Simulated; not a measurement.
# Br4Pb2, PBE with spin-orbit coupling: a self-consistent calculation at fixed positions

Program: an electronic-structure code (development build), plane waves with its own PAW datasets. The cell is a known structure type with other elements put in, then strained and with its atoms displaced. It was generated, and needn't be a real material.

## Input

Lengths are in Å, energies in eV and positions fractional. Keys for the starting density, mixing and convergence are left out.

```yaml
crystal:
  lattice:
    - [-0.122364, -0.017729, 6.047005]
    - [6.190064, 0.027274, -0.122938]
    - [3.181693, 5.676881, -3.101611]
  atoms:
    - { symbol: Br, position: [0.135087, 0.102847, 0.266207] }
    - { symbol: Br, position: [0.916517, 0.912884, 0.786132] }
    - { symbol: Br, position: [0.385274, 0.347182, 0.726579] }
    - { symbol: Br, position: [0.61104, 0.685635, 0.211067] }
    - { symbol: Pb, position: [0.279014, 0.032239, 0.039795] }
    - { symbol: Pb, position: [0.781551, 0.999211, 0.031857] }
kpoints:
  mp_grid: { grid: [4, 4, 3], shift: [0.0, 0.0, 0.0] }
magnetization:
  noncollinear: true
  spin_orbit: true
scf:
  occupations: { method: fermi_dirac }
hamiltonian:
  pseudopotentials: { kind: paw_fr }
  xc: pbe
basis:
  ecutwfc: 420
```

## Result

- Free energy: -35018.9038 eV per cell, -5836.4840 eV per atom (its zero depends on the PAW datasets)
- Energy extrapolated to zero smearing: -35018.9032 eV per cell
- Valence electrons: 56
- k-points at the start of the run: 26
- Spin: spinor wavefunctions, with every site's spin moment under 0.01 μB

Electrons near each atom are the smooth valence density's integral over a sphere (radii in Å: Br 1.40, Pb 1.40). The spheres may overlap, only waves up to 11 Å⁻¹ are summed, and the values aren't ionic charges.

| Atom | Electrons |
|---|---|
| Br 1 | 6.48 |
| Br 2 | 6.27 |
| Br 3 | 6.24 |
| Br 4 | 6.48 |
| Pb 5 | 12.54 |
| Pb 6 | 12.65 |

Long-wave Fourier components of the smooth valence density, as the integral over the cell of the density times exp(-iG·r), in electrons:

| h k l | d, Å | Re | Im |
|---|---|---|---|
| 0 0 1 | 5.654 | 23.2 | -4.95 |
| 0 1 1 | 5.447 | 24.7 | -5.05 |
| 0 1 0 | 5.407 | 25.6 | -2.19 |
| 1 0 -1 | 5.342 | 0.76 | 1.45 |
| 1 0 0 | 5.318 | 0.17 | -1.50 |
| 1 -1 -1 | 4.412 | 1.31 | 0.67 |
| 1 1 0 | 4.239 | -1.08 | 0.19 |
| 1 -1 -2 | 3.496 | -11.3 | 1.36 |
| 1 -1 0 | 3.461 | 15.8 | -0.23 |
| 1 1 1 | 3.395 | -14.9 | 2.78 |
| 1 1 -1 | 3.388 | 12.2 | -2.18 |
| 0 1 2 | 3.232 | 11.7 | -5.13 |
| 0 1 -1 | 3.207 | 14.3 | 4.22 |
| 1 0 -2 | 3.206 | 0.73 | -2.09 |

This state isn't known to be the ground state.
